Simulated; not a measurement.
# B4Al4Gd2, PBE: a self-consistent calculation at fixed positions

Program: an electronic-structure code (development build), plane waves with its own PAW datasets. The cell is a known structure type with other elements put in, then strained and with its atoms displaced. It was generated, and needn't be a real material.

## Input

Lengths are in Å, energies in eV and positions fractional. Keys for the starting density, mixing and convergence are left out.

```yaml
crystal:
  lattice:
    - [-0.15317, 4.434955, 2.896787]
    - [-0.013511, -4.513256, 3.021358]
    - [5.699321, -0.04195, -3.113059]
  atoms:
    - { symbol: B, position: [0.718174, 0.841959, 0.273359] }
    - { symbol: B, position: [0.033871, 0.415749, 0.23435] }
    - { symbol: B, position: [0.297127, 0.145569, 0.745702] }
    - { symbol: B, position: [0.923874, 0.571385, 0.736396] }
    - { symbol: Al, position: [0.732454, 0.514228, 0.991742] }
    - { symbol: Al, position: [0.01303, 0.752564, 0.498697] }
    - { symbol: Al, position: [0.2527, 0.525031, 0.003009] }
    - { symbol: Al, position: [0.001159, 0.223559, 0.489606] }
    - { symbol: Gd, position: [0.362197, 0.142203, 0.229263] }
    - { symbol: Gd, position: [0.637357, 0.888005, 0.761767] }
kpoints:
  mp_grid: { grid: [4, 4, 3], shift: [0.5, 0.0, 0.0] }
magnetization:
  spin_polarized: false
scf:
  occupations: { method: fermi_dirac }
  lower_state_search: "off"
hamiltonian:
  pseudopotentials: { kind: paw }
  xc: pbe
basis:
  ecutwfc: 420
```

## Result

- Free energy: -21423.3190 eV per cell, -2142.3319 eV per atom (its zero depends on the PAW datasets)
- Energy extrapolated to zero smearing: -21422.5211 eV per cell
- Valence electrons: 60
- k-points at the start of the run: 24
- Spin: not polarised

Electrons near each atom are the smooth valence density's integral over a sphere (radii in Å: B 1.15, Al 1.40, Gd 1.40). The spheres may overlap, only waves up to 11 Å⁻¹ are summed, and the values aren't ionic charges.

| Atom | Electrons |
|---|---|
| B 1 | 2.99 |
| B 2 | 2.76 |
| B 3 | 2.90 |
| B 4 | 2.74 |
| Al 5 | 2.64 |
| Al 6 | 2.90 |
| Al 7 | 2.53 |
| Al 8 | 2.83 |
| Gd 9 | 15.88 |
| Gd 10 | 15.89 |

Long-wave Fourier components of the smooth valence density, as its integral over the cell times exp(-iG·r), in electrons:

| h k l | d, Å | Re | Im |
|---|---|---|---|
| 0 0 1 | 5.607 | 2.64 | 0.02 |
| 0 1 -1 | 4.615 | 16.6 | -2.79 |
| 1 0 -1 | 4.572 | 13.3 | -0.24 |
| 0 1 0 | 4.513 | 15.1 | -1.49 |
| 1 -1 0 | 4.471 | 2.71 | -0.29 |
| 1 0 0 | 4.365 | -11.9 | 0.47 |
| 1 -1 -1 | 3.550 | 17.9 | 1.76 |
| 1 -1 1 | 3.444 | -17.7 | -2.75 |
| 1 0 -2 | 3.060 | 16.6 | -0.85 |
| 0 1 -2 | 3.037 | -11.1 | 1.30 |
| 1 1 -1 | 2.955 | -1.28 | 0.06 |
| 0 1 1 | 2.951 | -13.6 | 0.72 |
| 1 0 1 | 2.878 | -15.9 | -1.02 |
| 0 0 2 | 2.804 | -23.0 | -1.15 |

This state isn't known to be the ground state.
